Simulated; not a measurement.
# O4I2Al2, a composed functional: a self-consistent calculation at fixed positions

Program: an electronic-structure code (development build), plane waves with its own PAW datasets. The cell is a known structure type with other elements put in, at an estimated volume. It was generated, and needn't be a real material.

## Input

Lengths are in Å, energies in eV and positions fractional. Keys for the starting density, mixing and convergence are left out.

```yaml
crystal:
  lattice:
    - [3.363886, 0.0, 0.0]
    - [-1.681943, 2.913212, 0.0]
    - [0.0, 0.0, 14.405201]
  atoms:
    - { symbol: O, position: [0.3333, 0.6667, 0.075] }
    - { symbol: O, position: [0.6666, 0.3333, 0.575] }
    - { symbol: O, position: [0.3333, 0.6667, 0.425] }
    - { symbol: O, position: [0.6667, 0.3334, 0.925] }
    - { symbol: I, position: [0.3333, 0.6667, 0.25] }
    - { symbol: I, position: [0.6666, 0.3333, 0.75] }
    - { symbol: Al, position: [0.0, 0.0, 0.0] }
    - { symbol: Al, position: [0.0, 0.0, 0.5] }
kpoints:
  mp_grid: { grid: [6, 6, 2], shift: [0.0, 0.0, 0.5] }
magnetization:
  spin_polarized: false
scf:
  occupations: { method: gaussian, width: 0.0255 }
  lower_state_search: "off"
hamiltonian:
  pseudopotentials: { kind: paw }
  xc: { exchange: { slater: 0.38, pbe: 0.62 }, correlation: lda }
basis:
  ecutwfc: 420
```

## Result

- Free energy: -18324.2725 eV per cell, -2290.5341 eV per atom (its zero depends on the PAW datasets)
- Energy extrapolated to zero smearing: -18324.2712 eV per cell
- Valence electrons: 64
- k-points at the start of the run: 36
- Spin: not polarised

Electrons near each atom are the smooth valence density's integral over a sphere (radii in Å: O 0.95, I 1.40, Al 1.40). The spheres may overlap, only waves up to 11 Å⁻¹ are summed, and the values aren't ionic charges.

| Atom | Electrons |
|---|---|
| O 1 | 5.53 |
| O 2 | 5.53 |
| O 3 | 5.53 |
| O 4 | 5.53 |
| I 5 | 14.92 |
| I 6 | 14.92 |
| Al 7 | 1.83 |
| Al 8 | 1.84 |

Long-wave Fourier components of the smooth valence density, as its integral over the cell times exp(-iG·r), in electrons:

| h k l | d, Å | Re | Im |
|---|---|---|---|
| 0 0 2 | 7.203 | -12.8 | 0.00 |
| 0 0 4 | 3.601 | 18.8 | 0.00 |
| 0 1 0 | 2.913 | -17.9 | 0.00 |
| 1 0 0 | 2.913 | -17.9 | 0.00 |
| 1 -1 0 | 2.913 | -17.9 | -0.01 |
| 0 1 1 | 2.855 | 23.3 | 0.00 |
| 0 1 -1 | 2.855 | -23.3 | 0.00 |
| 1 0 1 | 2.855 | -23.3 | -0.01 |
| 1 0 -1 | 2.855 | 23.3 | 0.01 |
| 1 -1 1 | 2.855 | 23.3 | 0.01 |
| 1 -1 -1 | 2.855 | -23.3 | -0.01 |
| 0 1 2 | 2.701 | 4.56 | 0.00 |
| 0 1 -2 | 2.701 | 4.56 | 0.00 |
| 1 0 2 | 2.701 | 4.56 | 0.00 |

This state isn't known to be the ground state.
